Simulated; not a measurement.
# Ba2OsCl6, revPBE +U: a self-consistent calculation at fixed positions

Program: an electronic-structure code (development build), plane waves with its own PAW datasets. The cell is a known structure type with other elements put in, at an estimated volume. It was generated, and needn't be a real material.

## Input

Lengths are in Å, energies in eV and positions fractional. Keys for the starting density, mixing and convergence are left out.

```yaml
crystal:
  lattice:
    - [0.0, 4.94009955, 4.94009955]
    - [4.94009955, 0.0, 4.94009955]
    - [4.94009955, 4.94009955, 0.0]
  atoms:
    - { symbol: Ba, position: [0.25, 0.25, 0.25] }
    - { symbol: Ba, position: [0.75, 0.75, 0.75] }
    - { symbol: Os, position: [0.0, 0.0, 0.0] }
    - { symbol: Cl, position: [0.756, 0.244, 0.244] }
    - { symbol: Cl, position: [0.244, 0.756, 0.244] }
    - { symbol: Cl, position: [0.244, 0.756, 0.756] }
    - { symbol: Cl, position: [0.756, 0.244, 0.756] }
    - { symbol: Cl, position: [0.244, 0.244, 0.756] }
    - { symbol: Cl, position: [0.756, 0.756, 0.244] }
kpoints:
  mp_grid: { grid: [3, 3, 3], shift: [0.0, 0.0, 0.0] }
magnetization:
  spin_polarized: false
scf:
  occupations: { method: gaussian, width: 0.0683 }
  lower_state_search: "off"
hamiltonian:
  pseudopotentials: { kind: paw }
  xc: revpbe
  hubbard:
    projectors: all-electron-ortho-atomic
    sites: [{ species: Os, l: d, u_eff: 3.53 }]
basis:
  ecutwfc: 420
```

## Result

- Free energy: -29812.2362 eV per cell, -3312.4707 eV per atom (its zero depends on the PAW datasets)
- Energy extrapolated to zero smearing: -29812.2362 eV per cell
- Valence electrons: 78
- k-points at the start of the run: 4
- Spin: not polarised

Electrons near each atom are the smooth valence density's integral over a sphere (radii in Å: Ba 1.40, Os 1.40, Cl 1.28). The spheres may overlap, only waves up to 11 Å⁻¹ are summed, and the values aren't ionic charges.

| Atom | Electrons |
|---|---|
| Ba 1 | 7.26 |
| Ba 2 | 7.26 |
| Os 3 | 14.92 |
| Cl 4 | 6.28 |
| Cl 5 | 6.28 |
| Cl 6 | 6.28 |
| Cl 7 | 6.28 |
| Cl 8 | 6.28 |
| Cl 9 | 6.28 |

Eigenvalues of the Hubbard occupation matrices (for one spin):

- Os 3 5d: 0.31 0.31 0.97 0.97 0.97

Long-wave Fourier components of the smooth valence density, as its integral over the cell times exp(-iG·r), in electrons:

| h k l | d, Å | Re | Im |
|---|---|---|---|
| 0 0 1 | 5.704 | 14.8 | 0.00 |
| 0 1 0 | 5.704 | 14.8 | 0.00 |
| 1 0 0 | 5.704 | 14.8 | 0.00 |
| 1 1 1 | 5.704 | 14.8 | 0.00 |
| 0 1 1 | 4.940 | 11.4 | 0.00 |
| 1 0 1 | 4.940 | 11.4 | 0.00 |
| 1 1 0 | 4.940 | 11.4 | 0.00 |
| 0 1 -1 | 3.493 | 10.6 | 0.00 |
| 1 0 -1 | 3.493 | 10.6 | 0.00 |
| 1 1 2 | 3.493 | 10.6 | 0.00 |
| 1 -1 0 | 3.493 | 10.6 | 0.00 |
| 1 2 1 | 3.493 | 10.6 | 0.00 |
| 2 1 1 | 3.493 | 10.6 | 0.00 |
| 0 1 2 | 2.979 | 8.81 | 0.00 |

This state isn't known to be the ground state.
